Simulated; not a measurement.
# Cu4Pb2O4, r2SCAN: a self-consistent calculation at fixed positions

Program: an electronic-structure code (development build), plane waves with its own PAW datasets. The cell matches entry 1535315 of the Crystallography Open Database, at 0.983 times its volume per atom.

## Input

Lengths are in Å, energies in eV and positions fractional. Keys for the starting density, mixing and convergence are left out.

```yaml
crystal:
  lattice:
    - [4.08769649, 4.12095485, 0.0]
    - [4.08769649, -4.12095485, 0.0]
    - [4.0495662, 0.0, -4.40062339]
  atoms:
    - { symbol: Cu, position: [0.0, 0.0, 0.0], spin: 1.0 }
    - { symbol: Cu, position: [0.0, 0.0, 0.5], spin: 1.0 }
    - { symbol: Pb, position: [0.3725, 0.6275, 0.75], spin: 0.0 }
    - { symbol: Pb, position: [0.6275, 0.3725, 0.25], spin: 0.0 }
    - { symbol: O, position: [0.3541, 0.9875, 0.7899], spin: 0.0 }
    - { symbol: O, position: [0.0125, 0.6459, 0.7101], spin: 0.0 }
    - { symbol: O, position: [0.6459, 0.0125, 0.2101], spin: 0.0 }
    - { symbol: O, position: [0.9875, 0.3541, 0.2899], spin: 0.0 }
    - { symbol: Cu, position: [0.5, 0.0, 0.0], spin: 1.0 }
    - { symbol: Cu, position: [0.0, 0.5, 0.5], spin: 1.0 }
kpoints:
  mp_grid: { grid: [4, 4, 4], shift: [0.0, 0.0, 0.0] }
magnetization:
  spin_polarized: true
scf:
  occupations: { method: fermi_dirac }
hamiltonian:
  pseudopotentials: { kind: paw }
  xc: r2scan
basis:
  ecutwfc: 500
```

## Result

- Free energy: -52638.4490 eV per cell, -5263.8449 eV per atom (its zero depends on the PAW datasets)
- Energy extrapolated to zero smearing: -52638.4485 eV per cell
- Valence electrons: 128
- k-points at the start of the run: 24
- Spin: collinear, with every site's spin moment under 0.01 μB

Electrons near each atom are the smooth valence density's integral over a sphere (radii in Å: Cu 1.40, Pb 1.40, O 0.95). The spheres may overlap, only waves up to 11 Å⁻¹ are summed, and the values aren't ionic charges.

| Atom | Electrons |
|---|---|
| Cu 1 | 18.97 |
| Cu 2 | 18.97 |
| Pb 3 | 11.98 |
| Pb 4 | 11.98 |
| O 5 | 5.75 |
| O 6 | 5.75 |
| O 7 | 5.75 |
| O 8 | 5.75 |
| Cu 9 | 19.01 |
| Cu 10 | 19.01 |

Long-wave Fourier components of the smooth valence density, as the integral over the cell of the density times exp(-iG·r), in electrons:

| h k l | d, Å | Re | Im |
|---|---|---|---|
| 0 1 0 | 4.859 | 23.3 | 0.00 |
| 1 0 0 | 4.859 | 23.3 | 0.00 |
| 0 1 1 | 4.832 | 13.9 | 0.00 |
| 1 0 1 | 4.832 | -13.9 | 0.00 |
| 1 -1 0 | 4.121 | -14.3 | 0.00 |
| 1 -1 1 | 3.008 | -2.09 | 0.00 |
| 1 -1 -1 | 3.008 | 2.09 | 0.00 |
| 1 1 0 | 3.008 | 5.28 | 0.00 |
| 1 1 2 | 2.982 | 0.67 | 0.00 |
| 0 2 1 | 2.902 | 24.0 | 0.00 |
| 2 0 1 | 2.902 | -24.0 | 0.00 |
| 0 1 -1 | 2.625 | 46.5 | 0.00 |
| 1 0 -1 | 2.625 | -46.5 | 0.00 |
| 0 1 2 | 2.612 | 36.2 | 0.00 |

This state isn't known to be the ground state.
